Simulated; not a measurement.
# Cs2, PBE: a self-consistent calculation at fixed positions

Program: an electronic-structure code (development build), plane waves with its own PAW datasets. The system is an isolated atom, molecule or cluster in a periodic box.

## Input

Lengths are in Å, energies in eV and positions fractional. Keys for the starting density, mixing and convergence are left out.

```yaml
crystal:
  lattice:
    - [8.025647, 0.0, 0.0]
    - [0.0, 12.556616, 0.0]
    - [0.0, 0.0, 11.510689]
  atoms:
    - { symbol: Cs, position: [0.147324, 0.448334, 0.911065] }
    - { symbol: Cs, position: [0.061405, 0.077901, 0.236003] }
kpoints:
  mp_grid: { grid: [1, 1, 1], shift: [0.0, 0.0, 0.0] }
magnetization:
  spin_polarized: false
scf:
  occupations: { method: fermi_dirac }
  lower_state_search: "off"
hamiltonian:
  pseudopotentials: { kind: paw }
  xc: pbe
basis:
  ecutwfc: 420
```

## Result

- Free energy: -11340.9282 eV per cell, -5670.4641 eV per atom (its zero depends on the PAW datasets)
- Energy extrapolated to zero smearing: -11340.9031 eV per cell
- Valence electrons: 18
- k-points at the start of the run: 1
- Spin: not polarised

Electrons near each atom are the smooth valence density's integral over a sphere (radii in Å: Cs 1.40). The spheres may overlap, only waves up to 11 Å⁻¹ are summed, and the values aren't ionic charges.

| Atom | Electrons |
|---|---|
| Cs 1 | 6.65 |
| Cs 2 | 6.65 |

Long-wave Fourier components of the smooth valence density, as its integral over the cell times exp(-iG·r), in electrons:

| h k l | d, Å | Re | Im |
|---|---|---|---|
| 0 1 0 | 12.557 | -0.55 | -6.62 |
| 0 0 1 | 11.511 | 7.67 | -3.82 |
| 0 1 1 | 8.485 | -7.65 | -12.6 |
| 0 1 -1 | 8.485 | -3.09 | 7.75 |
| 1 0 0 | 8.026 | 11.1 | -8.50 |
| 1 1 0 | 6.762 | -1.29 | -1.41 |
| 1 -1 0 | 6.762 | 4.61 | 7.14 |
| 1 0 1 | 6.583 | 4.29 | -8.81 |
| 1 0 -1 | 6.583 | 3.68 | -0.72 |
| 0 2 0 | 6.278 | 8.77 | -1.46 |
| 1 1 1 | 5.831 | -10.8 | -4.18 |
| 1 1 -1 | 5.831 | 2.63 | 9.27 |
| 1 -1 1 | 5.831 | -3.61 | -2.14 |
| 1 -1 -1 | 5.831 | 1.39 | 12.4 |

This state isn't known to be the ground state.
